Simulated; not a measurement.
# Na4Mg2Pb2, a composed functional: a self-consistent calculation at fixed positions

Program: an electronic-structure code (development build), plane waves with its own PAW datasets. The cell is strained, with displaced atoms. It was generated, and needn't be a real material.

## Input

Lengths are in Å, energies in eV and positions fractional. Keys for the starting density, mixing and convergence are left out.

```yaml
crystal:
  lattice:
    - [5.104435, -0.029946, 0.095149]
    - [-2.578152, 4.363846, -0.067751]
    - [0.189385, -0.046373, 10.683815]
  atoms:
    - { symbol: Na, position: [0.291089, 0.611855, 0.614608] }
    - { symbol: Na, position: [0.636241, 0.346306, 0.060523] }
    - { symbol: Na, position: [0.350491, 0.699531, 0.911362] }
    - { symbol: Na, position: [0.611631, 0.314229, 0.413161] }
    - { symbol: Mg, position: [0.922048, 0.987653, 0.275592] }
    - { symbol: Mg, position: [0.937807, 0.994965, 0.713804] }
    - { symbol: Pb, position: [0.397215, 0.743819, 0.271514] }
    - { symbol: Pb, position: [0.727381, 0.345085, 0.759739] }
kpoints:
  mp_grid: { grid: [4, 4, 2], shift: [0.5, 0.5, 0.0] }
magnetization:
  spin_polarized: false
scf:
  occupations: { method: cold, width: 0.0109 }
  lower_state_search: "off"
hamiltonian:
  pseudopotentials: { kind: paw }
  xc:
    exchange: { pbe: { weight: 1.0, kappa: 0.686, mu: 0.143 } }
    correlation: pbe
basis:
  ecutwfc: 420
```

## Result

- Free energy: -33271.8605 eV per cell, -4158.9826 eV per atom (its zero depends on the PAW datasets)
- Energy extrapolated to zero smearing: -33271.8604 eV per cell
- Valence electrons: 84
- k-points at the start of the run: 16
- Spin: not polarised

Electrons near each atom are the smooth valence density's integral over a sphere (radii in Å: Na 1.40, Mg 1.40, Pb 1.40). The spheres may overlap, only waves up to 11 Å⁻¹ are summed, and the values aren't ionic charges.

| Atom | Electrons |
|---|---|
| Na 1 | 8.33 |
| Na 2 | 8.22 |
| Na 3 | 8.25 |
| Na 4 | 8.30 |
| Mg 5 | 9.09 |
| Mg 6 | 8.95 |
| Pb 7 | 12.22 |
| Pb 8 | 12.21 |

Long-wave Fourier components of the smooth valence density, as its integral over the cell times exp(-iG·r), in electrons:

| h k l | d, Å | Re | Im |
|---|---|---|---|
| 0 0 1 | 10.678 | -3.22 | 2.53 |
| 0 0 2 | 5.339 | -24.4 | 4.20 |
| 1 -1 0 | 4.423 | -10.2 | 6.11 |
| 1 0 0 | 4.378 | -12.0 | 8.15 |
| 0 1 0 | 4.348 | -5.22 | 1.53 |
| 1 -1 1 | 4.139 | -2.44 | -7.43 |
| 1 0 1 | 4.090 | -6.11 | 9.34 |
| 0 1 -1 | 4.040 | -7.93 | 7.60 |
| 1 -1 -1 | 4.035 | -4.63 | 1.07 |
| 0 1 1 | 4.015 | 2.96 | -6.45 |
| 1 0 -1 | 4.013 | -1.49 | -6.25 |
| 0 0 3 | 3.559 | 16.8 | -0.35 |
| 1 -1 2 | 3.468 | -4.67 | -15.2 |
| 1 0 2 | 3.431 | -14.0 | -13.2 |

This state isn't known to be the ground state.
